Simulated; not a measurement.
# Sn3Rh3Er3, r2SCAN: a self-consistent calculation at fixed positions

Program: an electronic-structure code (development build), plane waves with its own PAW datasets. The cell is disordered. It was generated, and needn't be a real material.

## Input

Lengths are in Å, energies in eV and positions fractional. Keys for the starting density, mixing and convergence are left out.

```yaml
crystal:
  lattice:
    - [5.692927, 0.609089, -0.460407]
    - [0.915112, 6.184892, 0.656827]
    - [-0.380734, 0.837523, 5.940962]
  atoms:
    - { symbol: Sn, position: [0.860284, 0.672852, 0.950791] }
    - { symbol: Sn, position: [0.622731, 0.093892, 0.892751] }
    - { symbol: Sn, position: [0.762768, 0.881397, 0.332708] }
    - { symbol: Rh, position: [0.852989, 0.272064, 0.186424] }
    - { symbol: Rh, position: [0.249995, 0.373448, 0.385672] }
    - { symbol: Er, position: [0.381468, 0.868185, 0.603992] }
    - { symbol: Er, position: [0.802327, 0.42649, 0.602916] }
    - { symbol: Er, position: [0.205593, 0.916394, 0.070685] }
    - { symbol: Rh, position: [0.264307, 0.457449, 0.843587] }
kpoints:
  mp_grid: { grid: [4, 3, 3], shift: [0.5, 0.5, 0.0] }
magnetization:
  spin_polarized: false
scf:
  occupations: { method: gaussian, width: 0.1051 }
  lower_state_search: standard
hamiltonian:
  pseudopotentials: { kind: paw }
  xc: r2scan
basis:
  ecutwfc: 500
```

## Result

- Free energy: -73651.2374 eV per cell, -8183.4708 eV per atom (its zero depends on the PAW datasets)
- Energy extrapolated to zero smearing: -73651.0632 eV per cell
- Valence electrons: 159
- k-points at the start of the run: 18
- Spin: not polarised

Electrons near each atom are the smooth valence density's integral over a sphere (radii in Å: Sn 1.40, Rh 1.40, Er 1.40). The spheres may overlap, only waves up to 11 Å⁻¹ are summed, and the values aren't ionic charges.

| Atom | Electrons |
|---|---|
| Sn 1 | 12.61 |
| Sn 2 | 12.73 |
| Sn 3 | 12.54 |
| Rh 4 | 16.33 |
| Rh 5 | 15.99 |
| Er 6 | 20.13 |
| Er 7 | 20.09 |
| Er 8 | 20.07 |
| Rh 9 | 16.19 |

Long-wave Fourier components of the smooth valence density, as its integral over the cell times exp(-iG·r), in electrons:

| h k l | d, Å | Re | Im |
|---|---|---|---|
| 0 1 0 | 5.873 | -1.59 | -2.31 |
| 0 0 1 | 5.739 | 4.20 | 4.56 |
| 1 0 0 | 5.470 | 4.97 | -2.13 |
| 0 1 1 | 4.809 | 6.34 | -10.2 |
| 1 1 0 | 4.713 | -6.93 | -13.2 |
| 1 0 -1 | 4.408 | 8.40 | 14.7 |
| 1 1 1 | 3.738 | 12.7 | 11.1 |
| 0 1 -1 | 3.640 | 20.8 | 17.7 |
| 1 0 1 | 3.625 | 15.4 | -20.8 |
| 1 1 -1 | 3.554 | 7.95 | 24.3 |
| 1 -1 0 | 3.540 | -27.7 | -0.13 |
| 1 -1 -1 | 3.498 | -5.06 | 3.97 |
| 0 2 1 | 2.961 | 8.05 | -10.7 |
| 1 2 0 | 2.954 | 20.4 | -16.0 |

This state isn't known to be the ground state.
